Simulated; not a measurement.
# Ti4O4Si4, PBE: a self-consistent calculation at fixed positions

Program: an electronic-structure code (development build), plane waves with its own PAW datasets. The cell is a known structure type with other elements put in, at an estimated volume. It was generated, and needn't be a real material.

## Input

Lengths are in Å, energies in eV and positions fractional. Keys for the starting density, mixing and convergence are left out.

```yaml
crystal:
  lattice:
    - [3.42459315, 3.42459315, 0.0]
    - [3.42459315, -3.42459315, 0.0]
    - [0.0, 0.0, 7.71506282]
  atoms:
    - { symbol: Ti, position: [0.25, 0.75, 0.27] }
    - { symbol: Ti, position: [0.75, 0.25, 0.27] }
    - { symbol: Ti, position: [0.25, 0.25, 0.73] }
    - { symbol: Ti, position: [0.75, 0.75, 0.73] }
    - { symbol: O, position: [0.25, 0.75, 0.625] }
    - { symbol: O, position: [0.75, 0.25, 0.625] }
    - { symbol: O, position: [0.25, 0.25, 0.375] }
    - { symbol: O, position: [0.75, 0.75, 0.375] }
    - { symbol: Si, position: [0.0, 0.0, 0.0] }
    - { symbol: Si, position: [0.5, 0.5, 0.0] }
    - { symbol: Si, position: [0.0, 0.5, 0.0] }
    - { symbol: Si, position: [0.5, 0.0, 0.0] }
kpoints:
  mp_grid: { grid: [4, 4, 3], shift: [0.5, 0.5, 0.0] }
magnetization:
  spin_polarized: false
scf:
  occupations: { method: fermi_dirac }
hamiltonian:
  pseudopotentials: { kind: paw }
  xc: pbe
basis:
  ecutwfc: 420
```

## Result

- Free energy: -14813.4160 eV per cell, -1234.4513 eV per atom (its zero depends on the PAW datasets)
- Energy extrapolated to zero smearing: -14813.3127 eV per cell
- Valence electrons: 88
- k-points at the start of the run: 6
- Spin: not polarised

Electrons near each atom are the smooth valence density's integral over a sphere (radii in Å: Ti 1.40, O 0.95, Si 1.40). The spheres may overlap, only waves up to 11 Å⁻¹ are summed, and the values aren't ionic charges.

| Atom | Electrons |
|---|---|
| Ti 1 | 10.51 |
| Ti 2 | 10.51 |
| Ti 3 | 10.51 |
| Ti 4 | 10.51 |
| O 5 | 5.41 |
| O 6 | 5.41 |
| O 7 | 5.41 |
| O 8 | 5.41 |
| Si 9 | 3.73 |
| Si 10 | 3.73 |
| Si 11 | 3.73 |
| Si 12 | 3.73 |

Long-wave Fourier components of the smooth valence density, as its integral over the cell times exp(-iG·r), in electrons:

| h k l | d, Å | Re | Im |
|---|---|---|---|
| 0 0 1 | 7.715 | -8.53 | 0.00 |
| 0 0 2 | 3.857 | -25.6 | 0.00 |
| 1 1 1 | 3.130 | 0.00 | -16.6 |
| 1 1 -1 | 3.130 | 0.00 | 16.6 |
| 1 -1 1 | 3.130 | 0.00 | 16.6 |
| 1 -1 -1 | 3.130 | 0.00 | -16.6 |
| 0 0 3 | 2.572 | 22.0 | 0.00 |
| 1 1 2 | 2.561 | 0.00 | -9.90 |
| 1 1 -2 | 2.561 | 0.00 | 9.90 |
| 1 -1 2 | 2.561 | 0.00 | 9.90 |
| 1 -1 -2 | 2.561 | 0.00 | -9.90 |
| 0 2 0 | 2.422 | -36.9 | 0.00 |
| 2 0 0 | 2.422 | -36.9 | 0.00 |
| 2 0 1 | 2.310 | 14.1 | 0.00 |

This state isn't known to be the ground state.
